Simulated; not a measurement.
# Ni4Ti4O12, PBE +U: a self-consistent calculation at fixed positions

Program: an electronic-structure code (development build), plane waves with its own PAW datasets. The cell matches entry 1010026 of the Crystallography Open Database, at 0.961 times its volume per atom.

## Input

Lengths are in Å, energies in eV and positions fractional. Keys for the starting density, mixing and convergence are left out.

```yaml
crystal:
  lattice:
    - [8.45219141, 4.41212907, 0.0]
    - [6.14901279, 6.01705723, 4.10987357]
    - [8.45219141, 1.60492816, 4.10987357]
  atoms:
    - { symbol: Ni, position: [0.1765, 0.1765, 0.1765], spin: 2.0 }
    - { symbol: Ni, position: [0.6765, 0.6765, 0.6765], spin: 2.0 }
    - { symbol: Ni, position: [0.3235, 0.3235, 0.3235], spin: 2.0 }
    - { symbol: Ni, position: [0.8235, 0.8235, 0.8235], spin: 2.0 }
    - { symbol: Ti, position: [0.071, 0.071, 0.071], spin: 1.0 }
    - { symbol: Ti, position: [0.571, 0.571, 0.571], spin: 1.0 }
    - { symbol: Ti, position: [0.429, 0.429, 0.429], spin: 1.0 }
    - { symbol: Ti, position: [0.929, 0.929, 0.929], spin: 1.0 }
    - { symbol: O, position: [0.125, 0.82, 0.43] }
    - { symbol: O, position: [0.625, 0.32, 0.93] }
    - { symbol: O, position: [0.43, 0.125, 0.82] }
    - { symbol: O, position: [0.93, 0.625, 0.32] }
    - { symbol: O, position: [0.32, 0.93, 0.625] }
    - { symbol: O, position: [0.82, 0.43, 0.125] }
    - { symbol: O, position: [0.375, 0.68, 0.07] }
    - { symbol: O, position: [0.875, 0.18, 0.57] }
    - { symbol: O, position: [0.07, 0.375, 0.68] }
    - { symbol: O, position: [0.57, 0.875, 0.18] }
    - { symbol: O, position: [0.18, 0.57, 0.875] }
    - { symbol: O, position: [0.68, 0.07, 0.375] }
kpoints:
  mp_grid: { grid: [4, 4, 4], shift: [0.0, 0.0, 0.0] }
magnetization:
  spin_polarized: true
scf:
  occupations: { method: fermi_dirac }
  lower_state_search: full
hamiltonian:
  pseudopotentials: { kind: paw }
  xc: pbe
  hubbard:
    projectors: all-electron-ortho-atomic
    sites: [{ species: Ti, l: d, u_eff: 1.92 }]
basis:
  ecutwfc: 420
```

## Result

- Free energy: -40171.1831 eV per cell, -2008.5592 eV per atom (its zero depends on the PAW datasets)
- Energy extrapolated to zero smearing: -40171.1789 eV per cell
- Valence electrons: 192
- k-points at the start of the run: 36 (the crystal's symmetry wasn't imposed)
- Spin: collinear
- Total spin moment of the cell: about 0.0 μB

Electrons near each atom are the smooth valence density's integral over a sphere (radii in Å: Ni 1.38, Ti 1.40, O 0.95). The spheres may overlap, only waves up to 11 Å⁻¹ are summed, and the values aren't ionic charges. The spin moments are the program's own, from other spheres that don't overlap.

| Atom | Electrons | Spin moment, μB |
|---|---|---|
| Ni 1 | 18.11 | -1.43 |
| Ni 2 | 18.11 | 1.43 |
| Ni 3 | 18.11 | 1.43 |
| Ni 4 | 18.11 | -1.43 |
| Ti 5 | 11.77 | 0.08 |
| Ti 6 | 11.77 | -0.08 |
| Ti 7 | 11.77 | -0.08 |
| Ti 8 | 11.77 | 0.08 |
| O 9 | 5.76 | -0.08 |
| O 10 | 5.76 | 0.08 |
| O 11 | 5.76 | -0.08 |
| O 12 | 5.76 | 0.08 |
| O 13 | 5.76 | 0.08 |
| O 14 | 5.76 | -0.08 |
| O 15 | 5.76 | 0.08 |
| O 16 | 5.76 | -0.08 |
| O 17 | 5.76 | 0.08 |
| O 18 | 5.76 | -0.08 |
| O 19 | 5.76 | -0.08 |
| O 20 | 5.76 | 0.08 |

Long-wave Fourier components of the smooth valence density, as its integral over the cell times exp(-iG·r), in electrons:

| h k l | d, Å | Re | Im |
|---|---|---|---|
| 2 2 2 | 4.546 | 25.2 | 0.00 |
| 1 0 1 | 4.110 | -14.6 | 0.00 |
| 1 1 0 | 4.110 | -14.6 | 0.00 |
| 0 1 1 | 4.110 | -14.6 | 0.00 |
| 1 2 1 | 3.643 | -29.2 | 0.00 |
| 1 1 2 | 3.643 | -29.2 | 0.00 |
| 2 1 1 | 3.643 | -29.2 | 0.00 |
| 3 2 3 | 2.674 | -61.6 | 0.00 |
| 3 3 2 | 2.674 | -61.6 | 0.00 |
| 2 3 3 | 2.674 | -61.6 | 0.00 |
| 0 1 -1 | 2.489 | 50.6 | 0.00 |
| 1 -1 0 | 2.489 | 50.6 | 0.00 |
| 1 0 -1 | 2.489 | 50.6 | 0.00 |
| 4 3 3 | 2.305 | -1.31 | 0.00 |

This state isn't known to be the ground state.
